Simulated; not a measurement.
# B2Au, PBE: a self-consistent calculation at fixed positions

Program: an electronic-structure code (development build), plane waves with its own PAW datasets. The cell is strained, with displaced atoms. It was generated, and needn't be a real material.

## Input

Lengths are in Å, energies in eV and positions fractional. Keys for the starting density, mixing and convergence are left out.

```yaml
crystal:
  lattice:
    - [3.096162, 0.013887, -0.004306]
    - [-1.536055, 2.743986, -0.00161]
    - [-0.004827, -0.004871, 3.555414]
  atoms:
    - { symbol: B, position: [0.365029, 0.650561, 0.507032] }
    - { symbol: B, position: [0.676313, 0.349248, 0.454993] }
    - { symbol: Au, position: [0.973317, 0.979395, 0.008485] }
kpoints:
  mp_grid: { grid: [7, 6, 5], shift: [0.5, 0.0, 0.0] }
magnetization:
  spin_polarized: false
scf:
  occupations: { method: gaussian, width: 0.0593 }
  lower_state_search: "off"
hamiltonian:
  pseudopotentials: { kind: paw }
  xc: pbe
basis:
  ecutwfc: 420
```

## Result

- Free energy: -13458.5329 eV per cell, -4486.1776 eV per atom (its zero depends on the PAW datasets)
- Energy extrapolated to zero smearing: -13458.5316 eV per cell
- Valence electrons: 25
- k-points at the start of the run: 106
- Spin: not polarised

Electrons near each atom are the smooth valence density's integral over a sphere (radii in Å: B 1.15, Au 1.40). The spheres may overlap, only waves up to 11 Å⁻¹ are summed, and the values aren't ionic charges.

| Atom | Electrons |
|---|---|
| B 1 | 3.11 |
| B 2 | 3.14 |
| Au 3 | 18.00 |

Long-wave Fourier components of the smooth valence density, as its integral over the cell times exp(-iG·r), in electrons:

| h k l | d, Å | Re | Im |
|---|---|---|---|
| 0 0 1 | 3.555 | 9.82 | -1.11 |
| 0 1 0 | 2.751 | 9.26 | 1.40 |
| 1 0 0 | 2.708 | 9.17 | 1.95 |
| 1 -1 0 | 2.688 | 9.80 | 0.50 |
| 0 1 -1 | 2.179 | 8.96 | 1.37 |
| 0 1 1 | 2.173 | 8.72 | 0.70 |
| 1 0 -1 | 2.158 | 8.37 | 1.65 |
| 1 0 1 | 2.151 | 8.79 | 0.90 |
| 1 -1 -1 | 2.145 | 8.40 | 0.61 |
| 1 -1 1 | 2.143 | 8.10 | -0.12 |
| 0 0 2 | 1.778 | 6.39 | -0.44 |
| 1 1 0 | 1.584 | 4.34 | 1.26 |
| 1 -2 0 | 1.572 | 4.25 | -0.38 |
| 2 -1 0 | 1.548 | 3.93 | 0.86 |

This state isn't known to be the ground state.
